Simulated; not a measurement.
# Bi2Sb2, r2SCAN: a self-consistent calculation at fixed positions

Program: an electronic-structure code (development build), plane waves with its own PAW datasets. The cell is a known structure type with other elements put in, at an estimated volume. It was generated, and needn't be a real material.

## Input

Lengths are in Å, energies in eV and positions fractional. Keys for the starting density, mixing and convergence are left out.

```yaml
crystal:
  lattice:
    - [2.291922, 3.969721, 0.0]
    - [-2.291922, 3.969721, 0.0]
    - [0.0, 0.0, 6.286735]
  atoms:
    - { symbol: Bi, position: [0.0, 0.0, 0.0] }
    - { symbol: Bi, position: [0.0, 0.0, 0.5] }
    - { symbol: Sb, position: [0.33333, 0.33334, 0.25] }
    - { symbol: Sb, position: [0.66666, 0.66667, 0.75] }
kpoints:
  mp_grid: { grid: [5, 5, 3], shift: [0.0, 0.0, 0.0] }
magnetization:
  spin_polarized: false
scf:
  occupations: { method: gaussian, width: 0.239 }
  lower_state_search: "off"
hamiltonian:
  pseudopotentials: { kind: paw }
  xc: r2scan
basis:
  ecutwfc: 500
```

## Result

- Free energy: -37818.4742 eV per cell, -9454.6185 eV per atom (its zero depends on the PAW datasets)
- Energy extrapolated to zero smearing: -37818.4376 eV per cell
- Valence electrons: 60
- k-points at the start of the run: 10
- Spin: not polarised

Electrons near each atom are the smooth valence density's integral over a sphere (radii in Å: Bi 1.40, Sb 1.40). The spheres may overlap, only waves up to 11 Å⁻¹ are summed, and the values aren't ionic charges.

| Atom | Electrons |
|---|---|
| Bi 1 | 12.87 |
| Bi 2 | 12.87 |
| Sb 3 | 13.16 |
| Sb 4 | 13.16 |

Long-wave Fourier components of the smooth valence density, as its integral over the cell times exp(-iG·r), in electrons:

| h k l | d, Å | Re | Im |
|---|---|---|---|
| 0 1 0 | 3.970 | 9.30 | 0.00 |
| 1 0 0 | 3.970 | 9.30 | 0.00 |
| 1 1 0 | 3.970 | 9.30 | 0.00 |
| 0 1 1 | 3.357 | -16.8 | 0.00 |
| 0 1 -1 | 3.357 | 16.8 | 0.00 |
| 1 0 1 | 3.357 | -16.8 | 0.00 |
| 1 0 -1 | 3.357 | 16.8 | 0.00 |
| 1 1 1 | 3.357 | 16.8 | 0.00 |
| 1 1 -1 | 3.357 | -16.8 | 0.00 |
| 0 0 2 | 3.143 | -1.87 | 0.00 |
| 0 1 2 | 2.464 | 19.7 | 0.00 |
| 0 1 -2 | 2.464 | 19.7 | 0.00 |
| 1 0 2 | 2.464 | 19.7 | 0.00 |
| 1 0 -2 | 2.464 | 19.7 | 0.00 |

This state isn't known to be the ground state.
